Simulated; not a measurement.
# Bi6Eu2, PBE +U: a self-consistent calculation at fixed positions

Program: an electronic-structure code (development build), plane waves with its own PAW datasets. The cell is a known structure type with other elements put in, at an estimated volume. It was generated, and needn't be a real material.

## Input

Lengths are in Å, energies in eV and positions fractional. Keys for the starting density, mixing and convergence are left out.

```yaml
crystal:
  lattice:
    - [4.89785995, 0.0, 0.0]
    - [0.0, 4.89785995, 0.0]
    - [0.0, 0.0, 9.7957199]
  atoms:
    - { symbol: Bi, position: [0.0, 0.5, 0.25], spin: 0.0 }
    - { symbol: Bi, position: [0.0, 0.5, 0.75], spin: 0.0 }
    - { symbol: Bi, position: [0.5, 0.0, 0.25], spin: 0.0 }
    - { symbol: Bi, position: [0.5, 0.0, 0.75], spin: 0.0 }
    - { symbol: Bi, position: [0.5, 0.5, 0.0], spin: 0.0 }
    - { symbol: Bi, position: [0.5, 0.5, 0.5], spin: 0.0 }
    - { symbol: Eu, position: [0.0, 0.0, 0.0], spin: 7.0 }
    - { symbol: Eu, position: [0.0, 0.0, 0.5], spin: -7.0 }
kpoints:
  mp_grid: { grid: [4, 4, 2], shift: [0.0, 0.0, 0.0] }
magnetization:
  spin_polarized: true
scf:
  occupations: { method: fermi_dirac, width: 0.06 }
hamiltonian:
  pseudopotentials: { kind: paw }
  xc: pbe
  hubbard: { projectors: atomic, sites: [{ species: Eu, l: f, u_eff: 2.9 }] }
basis:
  ecutwfc: 420
```

## Result

- Free energy: -91915.7034 eV per cell, -11489.4629 eV per atom (its zero depends on the PAW datasets)
- Energy extrapolated to zero smearing: -91915.6841 eV per cell
- Valence electrons: 124
- k-points at the start of the run: 12
- Spin: collinear
- Total spin moment of the cell: about 0.0 μB

Electrons near each atom are the smooth valence density's integral over a sphere (radii in Å: Bi 1.40, Eu 1.40). The spheres may overlap, only waves up to 11 Å⁻¹ are summed, and the values aren't ionic charges. The spin moments are the program's own, from other spheres that don't overlap.

| Atom | Electrons | Spin moment, μB |
|---|---|---|
| Bi 1 | 12.85 | 0.00 |
| Bi 2 | 12.85 | 0.00 |
| Bi 3 | 12.85 | 0.00 |
| Bi 4 | 12.85 | 0.00 |
| Bi 5 | 12.84 | -0.03 |
| Bi 6 | 12.84 | 0.03 |
| Eu 7 | 14.87 | 6.92 |
| Eu 8 | 14.87 | -6.92 |

Long-wave Fourier components of the smooth valence density, as its integral over the cell times exp(-iG·r), in electrons:

| h k l | d, Å | Re | Im |
|---|---|---|---|
| 0 0 2 | 4.898 | 3.64 | 0.00 |
| 0 1 0 | 4.898 | 3.64 | 0.00 |
| 1 0 0 | 4.898 | 3.64 | 0.00 |
| 0 1 2 | 3.463 | 3.57 | 0.00 |
| 0 1 -2 | 3.463 | 3.57 | 0.00 |
| 1 0 2 | 3.463 | 3.57 | 0.00 |
| 1 0 -2 | 3.463 | 3.57 | 0.00 |
| 1 1 0 | 3.463 | 3.57 | 0.00 |
| 1 -1 0 | 3.463 | 3.57 | 0.00 |
| 1 1 2 | 2.828 | 62.6 | 0.00 |
| 1 1 -2 | 2.828 | 62.6 | 0.00 |
| 1 -1 2 | 2.828 | 62.6 | 0.00 |
| 1 -1 -2 | 2.828 | 62.6 | 0.00 |
| 0 0 4 | 2.449 | 52.4 | 0.00 |

This state isn't known to be the ground state.
